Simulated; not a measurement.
# Mg2Mn4O8, PBE: a self-consistent calculation at fixed positions

Program: an electronic-structure code (development build), plane waves with its own PAW datasets. The cell matches entry 1528844 of the Crystallography Open Database, at 1.005 times its volume per atom.

## Input

Lengths are in Å, energies in eV and positions fractional. Keys for the starting density, mixing and convergence are left out.

```yaml
crystal:
  lattice:
    - [-2.86816543, 2.86816543, 4.6495631]
    - [2.86816543, -2.86816543, 4.6495631]
    - [2.86816543, 2.86816543, -4.6495631]
  atoms:
    - { symbol: Mg, position: [0.0, 0.0, 0.0], spin: 0.0 }
    - { symbol: Mg, position: [0.75, 0.25, 0.5], spin: 0.0 }
    - { symbol: Mn, position: [0.875, 0.625, 0.25], spin: 4.5 }
    - { symbol: Mn, position: [0.375, 0.625, 0.25], spin: 4.5 }
    - { symbol: Mn, position: [0.375, 0.625, 0.75], spin: 4.5 }
    - { symbol: Mn, position: [0.375, 0.125, 0.75], spin: 4.5 }
    - { symbol: O, position: [0.624, 0.377, 0.247], spin: 0.0 }
    - { symbol: O, position: [0.127, 0.38, 0.253], spin: 0.0 }
    - { symbol: O, position: [0.13, 0.377, 0.753], spin: 0.0 }
    - { symbol: O, position: [0.127, 0.874, 0.747], spin: 0.0 }
    - { symbol: O, position: [0.126, 0.873, 0.253], spin: 0.0 }
    - { symbol: O, position: [0.623, 0.376, 0.753], spin: 0.0 }
    - { symbol: O, position: [0.62, 0.873, 0.747], spin: 0.0 }
    - { symbol: O, position: [0.623, 0.87, 0.247], spin: 0.0 }
kpoints:
  mp_grid: { grid: [4, 4, 5], shift: [0.0, 0.0, 0.5] }
magnetization:
  spin_polarized: true
scf:
  occupations: { method: gaussian, width: 0.1789 }
hamiltonian:
  pseudopotentials: { kind: paw }
  xc: pbe
basis:
  ecutwfc: 420
```

## Result

- Free energy: -23988.7607 eV per cell, -1713.4829 eV per atom (its zero depends on the PAW datasets)
- Energy extrapolated to zero smearing: -23988.7601 eV per cell
- Valence electrons: 128
- k-points at the start of the run: 27
- Spin: collinear
- Total spin moment of the cell: about 0.0 μB

Electrons near each atom are the smooth valence density's integral over a sphere (radii in Å: Mg 1.40, Mn 1.40, O 0.95). The spheres may overlap, only waves up to 11 Å⁻¹ are summed, and the values aren't ionic charges. The spin moments are the program's own, from other spheres that don't overlap.

| Atom | Electrons | Spin moment, μB |
|---|---|---|
| Mg 1 | 10.45 | 0.00 |
| Mg 2 | 10.45 | 0.00 |
| Mn 3 | 14.61 | -3.25 |
| Mn 4 | 14.61 | 3.25 |
| Mn 5 | 14.61 | 3.25 |
| Mn 6 | 14.61 | -3.25 |
| O 7 | 5.70 | -0.05 |
| O 8 | 5.70 | 0.05 |
| O 9 | 5.70 | 0.05 |
| O 10 | 5.70 | -0.05 |
| O 11 | 5.70 | -0.05 |
| O 12 | 5.70 | -0.05 |
| O 13 | 5.70 | 0.05 |
| O 14 | 5.70 | 0.05 |

Long-wave Fourier components of the smooth valence density, as its integral over the cell times exp(-iG·r), in electrons:

| h k l | d, Å | Re | Im |
|---|---|---|---|
| 0 1 0 | 4.882 | -9.90 | 9.90 |
| 0 1 -1 | 4.882 | -9.90 | -9.90 |
| 1 0 0 | 4.882 | -9.90 | -9.90 |
| 1 0 -1 | 4.882 | -9.90 | 9.90 |
| 0 2 -1 | 3.057 | 14.3 | 0.00 |
| 1 1 0 | 3.057 | 14.3 | 0.00 |
| 1 1 -2 | 3.057 | 14.3 | 0.00 |
| 2 0 -1 | 3.057 | 14.3 | 0.00 |
| 1 -1 1 | 2.868 | 14.0 | 0.00 |
| 1 -1 -1 | 2.868 | 14.0 | 0.00 |
| 1 2 -2 | 2.727 | 20.3 | -20.3 |
| 1 2 -1 | 2.727 | 20.3 | 20.3 |
| 2 1 -2 | 2.727 | 20.3 | 20.3 |
| 2 1 -1 | 2.727 | 20.3 | -20.3 |

This state isn't known to be the ground state.
